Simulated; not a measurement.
# Cu4CdHo, r2SCAN +U: a self-consistent calculation at fixed positions

Program: an electronic-structure code (development build), plane waves with its own PAW datasets. The cell is a slab in vacuum. It was generated, and needn't be a real material.

## Input

Lengths are in Å, energies in eV and positions fractional. Keys for the starting density, mixing and convergence are left out.

```yaml
crystal:
  lattice:
    - [5.221587, 0.0, 0.0]
    - [-2.623541, 4.394111, 0.0]
    - [0.0, 0.0, 14.254121]
  atoms:
    - { symbol: Cu, position: [0.644355, 0.870601, 0.244877], spin: 1.0 }
    - { symbol: Cu, position: [0.6741, 0.362615, 0.23927], spin: 1.0 }
    - { symbol: Cu, position: [0.176583, 0.387345, 0.238964], spin: 1.0 }
    - { symbol: Cu, position: [0.48525, 0.549671, 0.093442], spin: 1.0 }
    - { symbol: Cd, position: [0.164034, 0.880427, 0.1315], spin: 0.0 }
    - { symbol: Ho, position: [0.824688, 0.208583, 0.054953], spin: 4.0 }
kpoints:
  mp_grid: { grid: [4, 4, 1], shift: [0.0, 0.0, 0.0] }
magnetization:
  spin_polarized: true
scf:
  occupations: { method: fermi_dirac }
hamiltonian:
  pseudopotentials: { kind: paw }
  xc: r2scan
  hubbard:
    projectors: all-electron-ortho-atomic
    sites:
      - { species: Cu, l: d, u: 3.55, j: 0.67 }
      - { species: Ho, l: f, u: 3.44, j: 0.88 }
basis:
  ecutwfc: 500
```

## Result

- Free energy: -46122.1619 eV per cell, -7687.0270 eV per atom (its zero depends on the PAW datasets)
- Energy extrapolated to zero smearing: -46122.0982 eV per cell
- Valence electrons: 117
- k-points at the start of the run: 10
- Spin: collinear
- Total spin moment of the cell: about 3.3 μB

Electrons near each atom are the smooth valence density's integral over a sphere (radii in Å: Cu 1.40, Cd 1.40, Ho 1.40). The spheres may overlap, only waves up to 11 Å⁻¹ are summed, and the values aren't ionic charges. The spin moments are the program's own, from other spheres that don't overlap.

| Atom | Electrons | Spin moment, μB |
|---|---|---|
| Cu 1 | 18.43 | 0.01 |
| Cu 2 | 18.42 | 0.01 |
| Cu 3 | 18.43 | 0.01 |
| Cu 4 | 18.45 | 0.01 |
| Cd 5 | 18.74 | 0.02 |
| Ho 6 | 18.97 | 3.07 |

Long-wave Fourier components of the smooth valence density, as its integral over the cell times exp(-iG·r), in electrons:

| h k l | d, Å | Re | Im |
|---|---|---|---|
| 0 0 1 | 14.254 | 51.3 | -87.9 |
| 0 0 2 | 7.127 | -33.5 | -53.3 |
| 0 0 3 | 4.751 | -16.3 | 8.13 |
| 1 -1 0 | 4.495 | -0.22 | 18.9 |
| 1 0 0 | 4.483 | -11.2 | 12.2 |
| 0 1 0 | 4.394 | -11.7 | -11.0 |
| 1 -1 1 | 4.287 | 11.7 | 3.63 |
| 1 -1 -1 | 4.287 | -13.9 | 7.52 |
| 1 0 1 | 4.277 | 5.36 | 14.2 |
| 1 0 -1 | 4.277 | -8.38 | -7.43 |
| 0 1 1 | 4.199 | -8.19 | 6.15 |
| 0 1 -1 | 4.199 | 3.31 | -14.7 |
| 1 -1 2 | 3.802 | -4.46 | -7.61 |
| 1 -1 -2 | 3.802 | -1.86 | -2.11 |

This state isn't known to be the ground state. An open f shell has many self-consistent states, and a run often ends in a higher one.
